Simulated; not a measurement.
# Se8La4Cu4, r2SCAN: a self-consistent calculation at fixed positions

Program: an electronic-structure code (development build), plane waves with its own PAW datasets. The cell is a slab in vacuum. It was generated, and needn't be a real material.

## Input

Lengths are in Å, energies in eV and positions fractional. Keys for the starting density, mixing and convergence are left out.

```yaml
crystal:
  lattice:
    - [10.453498, 0.0, 0.0]
    - [-0.612453, 6.837617, 0.0]
    - [0.0, 0.0, 21.24719542]
  atoms:
    - { symbol: Se, position: [0.897724, 0.639537, 0.57050574] }
    - { symbol: Se, position: [0.405076, 0.455382, 0.57248297] }
    - { symbol: Se, position: [0.630791, 0.426217, 0.42659112] }
    - { symbol: Se, position: [0.110802, 0.60686, 0.43016669] }
    - { symbol: La, position: [0.875261, 0.326992, 0.45306807] }
    - { symbol: La, position: [0.197884, 0.752698, 0.56250252] }
    - { symbol: La, position: [0.629109, 0.721627, 0.53842796] }
    - { symbol: La, position: [0.319608, 0.309016, 0.43289995] }
    - { symbol: Se, position: [0.088205, 0.147685, 0.53015347] }
    - { symbol: Se, position: [0.811459, 0.918351, 0.41926922] }
    - { symbol: Se, position: [0.422733, 0.925101, 0.47151602] }
    - { symbol: Se, position: [0.709683, 0.158356, 0.57823589] }
    - { symbol: Cu, position: [0.605049, 0.084425, 0.4000528], spin: 1.0 }
    - { symbol: Cu, position: [0.050672, 0.955628, 0.42343271], spin: 1.0 }
    - { symbol: Cu, position: [0.917672, 0.987675, 0.5999472], spin: 1.0 }
    - { symbol: Cu, position: [0.463987, 0.13989, 0.56988135], spin: 1.0 }
kpoints:
  mp_grid: { grid: [2, 3, 1], shift: [0.0, 0.0, 0.0] }
magnetization:
  spin_polarized: true
scf:
  occupations: { method: cold, width: 0.0707 }
hamiltonian:
  pseudopotentials: { kind: paw }
  xc: r2scan
efield:
  axis: 3
  dipole_correction: true
basis:
  ecutwfc: 500
```

## Result

- Free energy: -95424.8313 eV per cell, -5964.0520 eV per atom (its zero depends on the PAW datasets)
- Energy extrapolated to zero smearing: -95424.8313 eV per cell
- Valence electrons: 248
- k-points at the start of the run: 4
- Spin: collinear, with every site's spin moment under 0.01 μB

Electrons near each atom are the smooth valence density's integral over a sphere (radii in Å: Se 1.40, La 1.40, Cu 1.40). The spheres may overlap, only waves up to 11 Å⁻¹ are summed, and the values aren't ionic charges.

| Atom | Electrons |
|---|---|
| Se 1 | 15.05 |
| Se 2 | 15.13 |
| Se 3 | 15.13 |
| Se 4 | 15.08 |
| La 5 | 8.15 |
| La 6 | 8.06 |
| La 7 | 8.09 |
| La 8 | 8.04 |
| Se 9 | 15.06 |
| Se 10 | 15.06 |
| Se 11 | 15.10 |
| Se 12 | 14.99 |
| Cu 13 | 18.30 |
| Cu 14 | 18.27 |
| Cu 15 | 18.27 |
| Cu 16 | 18.38 |

Long-wave Fourier components of the smooth valence density, as its integral over the cell times exp(-iG·r), in electrons:

| h k l | d, Å | Re | Im |
|---|---|---|---|
| 0 0 1 | 21.247 | -221 | -1.60 |
| 0 0 2 | 10.624 | 149 | 2.21 |
| 1 0 0 | 10.412 | 2.64 | 22.9 |
| 1 0 1 | 9.350 | -0.48 | -16.1 |
| 1 0 -1 | 9.350 | -3.26 | -18.2 |
| 1 0 2 | 7.436 | -2.30 | 2.76 |
| 1 0 -2 | 7.436 | 2.02 | 1.89 |
| 0 0 3 | 7.082 | -54.7 | -1.33 |
| 0 1 0 | 6.838 | 47.8 | -15.5 |
| 0 1 1 | 6.509 | -38.2 | 11.0 |
| 0 1 -1 | 6.509 | -43.3 | 15.7 |
| 1 -1 0 | 5.965 | 3.78 | -17.1 |
| 1 0 3 | 5.856 | 4.57 | 10.2 |
| 1 0 -3 | 5.856 | 0.60 | 20.5 |

This state isn't known to be the ground state.
